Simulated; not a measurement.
# RbP, PBEsol: a self-consistent calculation at fixed positions

Program: an electronic-structure code (development build), plane waves with its own PAW datasets. The cell is a known structure type with other elements put in, then strained and with its atoms displaced. It was generated, and needn't be a real material.

## Input

Lengths are in Å, energies in eV and positions fractional. Keys for the starting density, mixing and convergence are left out.

```yaml
crystal:
  lattice:
    - [0.069812, 3.14694, 2.985605]
    - [3.08387, 0.077435, 2.977982]
    - [3.19424, 3.249688, -0.032935]
  atoms:
    - { symbol: Rb, position: [0.998335, 0.968157, 0.018498] }
    - { symbol: P, position: [0.492237, 0.495629, 0.465803] }
kpoints:
  mp_grid: { grid: [5, 5, 5], shift: [0.0, 0.5, 0.0] }
magnetization:
  spin_polarized: false
scf:
  occupations: { method: fermi_dirac }
  lower_state_search: "off"
hamiltonian:
  pseudopotentials: { kind: paw }
  xc: pbesol
basis:
  ecutwfc: 420
```

## Result

- Free energy: -3954.9558 eV per cell, -1977.4779 eV per atom (its zero depends on the PAW datasets)
- Energy extrapolated to zero smearing: -3954.8761 eV per cell
- Valence electrons: 14
- k-points at the start of the run: 63
- Spin: not polarised

Electrons near each atom are the smooth valence density's integral over a sphere (radii in Å: Rb 1.40, P 1.39). The spheres may overlap, only waves up to 11 Å⁻¹ are summed, and the values aren't ionic charges.

| Atom | Electrons |
|---|---|
| Rb 1 | 7.56 |
| P 2 | 4.07 |

Long-wave Fourier components of the smooth valence density, as its integral over the cell times exp(-iG·r), in electrons:

| h k l | d, Å | Re | Im |
|---|---|---|---|
| 0 0 1 | 3.654 | 2.70 | -1.12 |
| 1 1 1 | 3.601 | 2.74 | -0.21 |
| 1 0 0 | 3.501 | 2.64 | -0.06 |
| 0 1 0 | 3.489 | 2.52 | 0.92 |
| 1 0 1 | 3.156 | 6.25 | 0.05 |
| 0 1 1 | 3.100 | 6.11 | 0.82 |
| 1 1 0 | 2.998 | 5.80 | 0.99 |
| 1 1 2 | 2.278 | 3.14 | 0.27 |
| 0 1 -1 | 2.182 | 2.75 | 0.61 |
| 1 0 -1 | 2.169 | 2.79 | 0.19 |
| 2 1 1 | 2.165 | 2.77 | 0.42 |
| 1 -1 0 | 2.151 | 2.73 | -0.41 |
| 1 2 1 | 2.141 | 2.60 | 0.80 |
| 1 0 2 | 1.928 | 1.44 | -0.46 |

This state isn't known to be the ground state.
